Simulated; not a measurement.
# Ga2Nd, r2SCAN +U: a self-consistent calculation at fixed positions

Program: an electronic-structure code (development build), plane waves with its own PAW datasets. The cell is a known structure type with other elements put in, then strained and with its atoms displaced. It was generated, and needn't be a real material.

## Input

Lengths are in Å, energies in eV and positions fractional. Keys for the starting density, mixing and convergence are left out.

```yaml
crystal:
  lattice:
    - [0.049934, 2.97282, 3.093145]
    - [3.229965, -0.015559, 3.158637]
    - [3.28522, 3.093568, -0.070814]
  atoms:
    - { symbol: Ga, position: [0.256076, 0.234806, 0.253823] }
    - { symbol: Ga, position: [0.748476, 0.752532, 0.743768] }
    - { symbol: Nd, position: [0.013336, 0.995661, 0.003253] }
kpoints:
  mp_grid: { grid: [5, 5, 5], shift: [0.5, 0.0, 0.5] }
magnetization:
  spin_polarized: true
scf:
  occupations: { method: gaussian, width: 0.2406 }
hamiltonian:
  pseudopotentials: { kind: paw }
  xc: r2scan
  hubbard:
    projectors: all-electron-ortho-atomic
    sites: [{ species: Nd, l: f, u_eff: 3.24 }]
basis:
  ecutwfc: 500
```

## Result

- Free energy: -14924.7859 eV per cell, -4974.9286 eV per atom (its zero depends on the PAW datasets)
- Energy extrapolated to zero smearing: -14924.7660 eV per cell
- Valence electrons: 40
- k-points at the start of the run: 63
- Spin: collinear
- Total spin moment of the cell: about 3.2 μB

Electrons near each atom are the smooth valence density's integral over a sphere (radii in Å: Ga 1.40, Nd 1.40). The spheres may overlap, only waves up to 11 Å⁻¹ are summed, and the values aren't ionic charges. The spin moments are the program's own, from other spheres that don't overlap.

| Atom | Electrons | Spin moment, μB |
|---|---|---|
| Ga 1 | 12.25 | 0.01 |
| Ga 2 | 12.26 | 0.01 |
| Nd 3 | 11.89 | 2.96 |

Eigenvalues of the Hubbard occupation matrices (spin up; spin down):

- Nd 3 4f: 0.01 0.02 0.02 0.03 0.98 0.99 0.99; 0.00 0.00 0.00 0.01 0.01 0.01 0.01

Long-wave Fourier components of the smooth valence density, as its integral over the cell times exp(-iG·r), in electrons:

| h k l | d, Å | Re | Im |
|---|---|---|---|
| 0 0 1 | 3.725 | 7.60 | -0.17 |
| 0 1 0 | 3.639 | 9.15 | 0.26 |
| 1 1 1 | 3.611 | 7.94 | -0.62 |
| 1 0 0 | 3.534 | 7.28 | -0.65 |
| 0 1 1 | 3.231 | -11.7 | -0.85 |
| 1 1 0 | 3.159 | -11.7 | -0.87 |
| 1 0 1 | 3.038 | -11.7 | -0.57 |
| 1 0 -1 | 2.260 | 19.2 | -0.58 |
| 1 2 1 | 2.258 | 19.2 | 0.91 |
| 1 1 2 | 2.251 | 19.1 | 0.23 |
| 0 1 -1 | 2.239 | 19.0 | 0.68 |
| 1 -1 0 | 2.177 | 18.5 | -1.21 |
| 2 1 1 | 2.143 | 18.2 | -0.30 |
| 0 1 2 | 1.961 | 3.01 | -0.04 |

This state isn't known to be the ground state. An open f shell has many self-consistent states, and a run often ends in a higher one.
